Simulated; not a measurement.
# LiClO2, r2SCAN: a self-consistent calculation at fixed positions

Program: an electronic-structure code (development build), plane waves with its own PAW datasets. The cell is a known structure type with other elements put in, then strained and with its atoms displaced. It was generated, and needn't be a real material.

## Input

Lengths are in Å, energies in eV and positions fractional. Keys for the starting density, mixing and convergence are left out.

```yaml
crystal:
  lattice:
    - [1.539097, 2.756106, 0.024841]
    - [-1.668374, 2.830744, -0.126419]
    - [0.294725, -1.959846, 5.456727]
  atoms:
    - { symbol: Li, position: [0.485493, 0.511706, 0.506612] }
    - { symbol: Cl, position: [0.011002, 0.991487, 0.998063] }
    - { symbol: O, position: [0.27388, 0.257664, 0.775285] }
    - { symbol: O, position: [0.7602, 0.725561, 0.220961] }
kpoints:
  mp_grid: { grid: [7, 7, 4], shift: [0.0, 0.5, 0.5] }
magnetization:
  spin_polarized: false
scf:
  occupations: { method: cold, width: 0.0325 }
  lower_state_search: "off"
hamiltonian:
  pseudopotentials: { kind: paw }
  xc: r2scan
basis:
  ecutwfc: 500
```

## Result

- Free energy: -2419.4781 eV per cell, -604.8695 eV per atom (its zero depends on the PAW datasets)
- Energy extrapolated to zero smearing: -2419.4781 eV per cell
- Valence electrons: 22
- k-points at the start of the run: 98
- Spin: not polarised

Electrons near each atom are the smooth valence density's integral over a sphere (radii in Å: Li 1.40, Cl 1.28, O 0.95). The spheres may overlap, only waves up to 11 Å⁻¹ are summed, and the values aren't ionic charges.

| Atom | Electrons |
|---|---|
| Li 1 | 2.52 |
| Cl 2 | 5.94 |
| O 3 | 5.43 |
| O 4 | 5.41 |

Long-wave Fourier components of the smooth valence density, as its integral over the cell times exp(-iG·r), in electrons:

| h k l | d, Å | Re | Im |
|---|---|---|---|
| 0 0 1 | 5.403 | 4.96 | 0.19 |
| 1 1 -1 | 2.765 | 0.93 | -0.18 |
| 0 1 -1 | 2.754 | -3.63 | -0.28 |
| 0 1 0 | 2.739 | 0.37 | 0.24 |
| 1 0 0 | 2.712 | 0.71 | -0.34 |
| 0 0 2 | 2.701 | -3.22 | -0.26 |
| 1 1 0 | 2.612 | -3.53 | 0.41 |
| 1 0 -1 | 2.533 | -3.48 | 0.94 |
| 1 1 -2 | 2.334 | 10.5 | -0.46 |
| 1 0 1 | 2.327 | 10.5 | -0.69 |
| 0 1 -2 | 2.242 | -1.26 | 0.00 |
| 0 1 1 | 2.218 | 10.0 | 0.37 |
| 1 1 1 | 2.081 | -1.90 | 0.11 |
| 1 0 -2 | 2.023 | -1.84 | -0.17 |

This state isn't known to be the ground state.
